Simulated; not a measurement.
# Bi4Pt6, PBEsol: a self-consistent calculation at fixed positions

Program: an electronic-structure code (development build), plane waves with its own PAW datasets. The cell is a known structure type with other elements put in, then strained and with its atoms displaced. It was generated, and needn't be a real material.

## Input

Lengths are in Å, energies in eV and positions fractional. Keys for the starting density, mixing and convergence are left out.

```yaml
crystal:
  lattice:
    - [5.769643, -0.016839, -0.02716]
    - [-0.016839, 5.770372, 0.030739]
    - [-0.02716, 0.030739, 5.713707]
  atoms:
    - { symbol: Bi, position: [0.493989, 0.492377, 0.49948] }
    - { symbol: Bi, position: [0.497583, 0.0148, 0.990317] }
    - { symbol: Bi, position: [0.993683, 0.986546, 0.505994] }
    - { symbol: Bi, position: [0.009426, 0.506226, 0.992107] }
    - { symbol: Pt, position: [0.249568, 0.754348, 0.753908] }
    - { symbol: Pt, position: [0.256897, 0.746326, 0.251666] }
    - { symbol: Pt, position: [0.752335, 0.251181, 0.756589] }
    - { symbol: Pt, position: [0.250628, 0.251184, 0.741771] }
    - { symbol: Pt, position: [0.754722, 0.259412, 0.24829] }
    - { symbol: Pt, position: [0.754639, 0.760319, 0.253694] }
kpoints:
  mp_grid: { grid: [3, 3, 3], shift: [0.0, 0.5, 0.5] }
magnetization:
  spin_polarized: false
scf:
  occupations: { method: gaussian, width: 0.2476 }
  lower_state_search: "off"
hamiltonian:
  pseudopotentials: { kind: paw }
  xc: pbesol
basis:
  ecutwfc: 420
```

## Result

- Free energy: -123260.5199 eV per cell, -12326.0520 eV per atom (its zero depends on the PAW datasets)
- Energy extrapolated to zero smearing: -123260.4332 eV per cell
- Valence electrons: 168
- k-points at the start of the run: 14
- Spin: not polarised

Electrons near each atom are the smooth valence density's integral over a sphere (radii in Å: Bi 1.40, Pt 1.40). The spheres may overlap, only waves up to 11 Å⁻¹ are summed, and the values aren't ionic charges.

| Atom | Electrons |
|---|---|
| Bi 1 | 13.61 |
| Bi 2 | 13.64 |
| Bi 3 | 13.63 |
| Bi 4 | 13.62 |
| Pt 5 | 17.62 |
| Pt 6 | 17.52 |
| Pt 7 | 17.58 |
| Pt 8 | 17.63 |
| Pt 9 | 17.47 |
| Pt 10 | 17.48 |

Long-wave Fourier components of the smooth valence density, as its integral over the cell times exp(-iG·r), in electrons:

| h k l | d, Å | Re | Im |
|---|---|---|---|
| 0 1 0 | 5.770 | -0.15 | -0.22 |
| 1 0 0 | 5.769 | 0.43 | -0.88 |
| 0 0 1 | 5.713 | -0.17 | 1.72 |
| 1 -1 0 | 4.092 | -27.1 | -0.75 |
| 0 1 1 | 4.082 | 27.1 | -0.12 |
| 1 0 -1 | 4.079 | -27.1 | -0.15 |
| 1 1 0 | 4.068 | 27.0 | 3.29 |
| 1 0 1 | 4.041 | 27.0 | 0.39 |
| 0 1 -1 | 4.038 | -27.0 | -1.99 |
| 1 -1 -1 | 3.349 | -37.7 | 0.36 |
| 1 1 1 | 3.315 | -32.6 | -1.02 |
| 1 1 -1 | 3.312 | -32.8 | 0.30 |
| 1 -1 1 | 3.304 | -35.0 | -0.98 |
| 0 2 0 | 2.885 | -32.8 | 3.00 |

This state isn't known to be the ground state.
